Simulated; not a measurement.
# TbN, PBE: a self-consistent calculation at fixed positions

Program: an electronic-structure code (development build), plane waves with its own PAW datasets. The cell is a slab in vacuum. It was generated, and needn't be a real material.

## Input

Lengths are in Å, energies in eV and positions fractional. Keys for the starting density, mixing and convergence are left out.

```yaml
crystal:
  lattice:
    - [3.484506, 0.0, 0.0]
    - [-1.744818, 3.019279, 0.0]
    - [0.0, 0.0, 18.51782209]
  atoms:
    - { symbol: Tb, position: [0.734818, 0.281144, 0.54098274], spin: 6.0 }
    - { symbol: "N", position: [0.450657, 0.604313, 0.45901726] }
kpoints:
  mp_grid: { grid: [6, 6, 1], shift: [0.5, 0.0, 0.0] }
magnetization:
  spin_polarized: true
scf:
  occupations: { method: methfessel_paxton, width: 0.0579 }
hamiltonian:
  pseudopotentials: { kind: paw }
  xc: pbe
efield:
  axis: 3
  dipole_correction: true
basis:
  ecutwfc: 420
```

## Result

- Free energy: -10325.7678 eV per cell, -5162.8839 eV per atom (its zero depends on the PAW datasets)
- Energy extrapolated to zero smearing: -10325.7681 eV per cell
- Valence electrons: 24
- k-points at the start of the run: 18
- Spin: collinear
- Total spin moment of the cell: about 6.1 μB

Electrons near each atom are the smooth valence density's integral over a sphere (radii in Å: Tb 1.40, N 1.02). The spheres may overlap, only waves up to 11 Å⁻¹ are summed, and the values aren't ionic charges. The spin moments are the program's own, from other spheres that don't overlap.

| Atom | Electrons | Spin moment, μB |
|---|---|---|
| Tb 1 | 16.76 | 5.80 |
| N 2 | 4.39 | 0.17 |

Long-wave Fourier components of the smooth valence density, as its integral over the cell times exp(-iG·r), in electrons:

| h k l | d, Å | Re | Im |
|---|---|---|---|
| 0 0 1 | 18.518 | -22.8 | 3.40 |
| 0 0 2 | 9.259 | 19.6 | -6.22 |
| 0 0 3 | 6.173 | -15.0 | 8.11 |
| 0 0 4 | 4.630 | 9.91 | -9.05 |
| 0 0 5 | 3.704 | -4.90 | 9.13 |
| 0 0 6 | 3.086 | 0.48 | -8.52 |
| 0 1 0 | 3.019 | -4.93 | -9.25 |
| 1 -1 0 | 3.019 | -9.09 | -0.51 |
| 1 0 0 | 3.017 | -4.31 | 10.4 |
| 0 1 1 | 2.980 | 8.08 | 8.94 |
| 0 1 -1 | 2.980 | 1.37 | 8.77 |
| 1 -1 1 | 2.980 | 10.2 | -2.75 |
| 1 -1 -1 | 2.980 | 7.22 | 3.74 |
| 1 0 1 | 2.978 | 0.98 | -9.50 |

This state isn't known to be the ground state. An open f shell has many self-consistent states, and a run often ends in a higher one.
